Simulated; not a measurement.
# Ca4, PBE: a self-consistent calculation at fixed positions

Program: an electronic-structure code (development build), plane waves with its own PAW datasets. The cell is strained, with displaced atoms. It was generated, and needn't be a real material.

## Input

Lengths are in Å, energies in eV and positions fractional. Keys for the starting density, mixing and convergence are left out.

```yaml
crystal:
  lattice:
    - [0.016696, 4.39865, 4.455287]
    - [7.00174, -2.352338, 2.405701]
    - [2.213734, 2.188765, -2.208736]
  atoms:
    - { symbol: Ca, position: [0.973752, 0.039974, 0.927426] }
    - { symbol: Ca, position: [0.953647, 0.509573, 0.544167] }
    - { symbol: Ca, position: [0.481337, 0.232654, 0.255298] }
    - { symbol: Ca, position: [0.46002, 0.713011, 0.805831] }
kpoints:
  mp_grid: { grid: [3, 3, 5], shift: [0.0, 0.0, 0.0] }
magnetization:
  spin_polarized: false
scf:
  occupations: { method: tetrahedron }
  lower_state_search: "off"
hamiltonian:
  pseudopotentials: { kind: paw }
  xc: pbe
basis:
  ecutwfc: 420
```

## Result

- Free energy: -7267.1028 eV per cell, -1816.7757 eV per atom (its zero depends on the PAW datasets)
- Valence electrons: 40
- k-points at the start of the run: 23
- Spin: not polarised

Electrons near each atom are the smooth valence density's integral over a sphere (radii in Å: Ca 1.40). The spheres may overlap, only waves up to 11 Å⁻¹ are summed, and the values aren't ionic charges.

| Atom | Electrons |
|---|---|
| Ca 1 | 8.31 |
| Ca 2 | 8.31 |
| Ca 3 | 8.31 |
| Ca 4 | 8.31 |

Long-wave Fourier components of the smooth valence density, as its integral over the cell times exp(-iG·r), in electrons:

| h k l | d, Å | Re | Im |
|---|---|---|---|
| 0 1 0 | 7.655 | -1.36 | -1.88 |
| 1 0 0 | 6.260 | -0.15 | 0.73 |
| 1 1 0 | 4.873 | 2.00 | -1.71 |
| 1 -1 0 | 4.819 | -0.27 | 0.44 |
| 0 2 0 | 3.827 | -0.01 | -8.25 |
| 0 0 1 | 3.761 | 1.59 | 4.21 |
| 0 1 1 | 3.629 | -0.42 | -0.55 |
| 1 2 0 | 3.282 | 21.4 | 4.86 |
| 1 -2 0 | 3.249 | 21.5 | 4.13 |
| 1 0 -1 | 3.237 | -1.74 | -5.75 |
| 1 0 1 | 3.211 | -2.14 | 3.29 |
| 0 1 -1 | 3.169 | 20.5 | 1.49 |
| 1 -1 -1 | 3.144 | 21.4 | 5.44 |
| 1 1 1 | 3.135 | 22.3 | 3.65 |

This state isn't known to be the ground state.
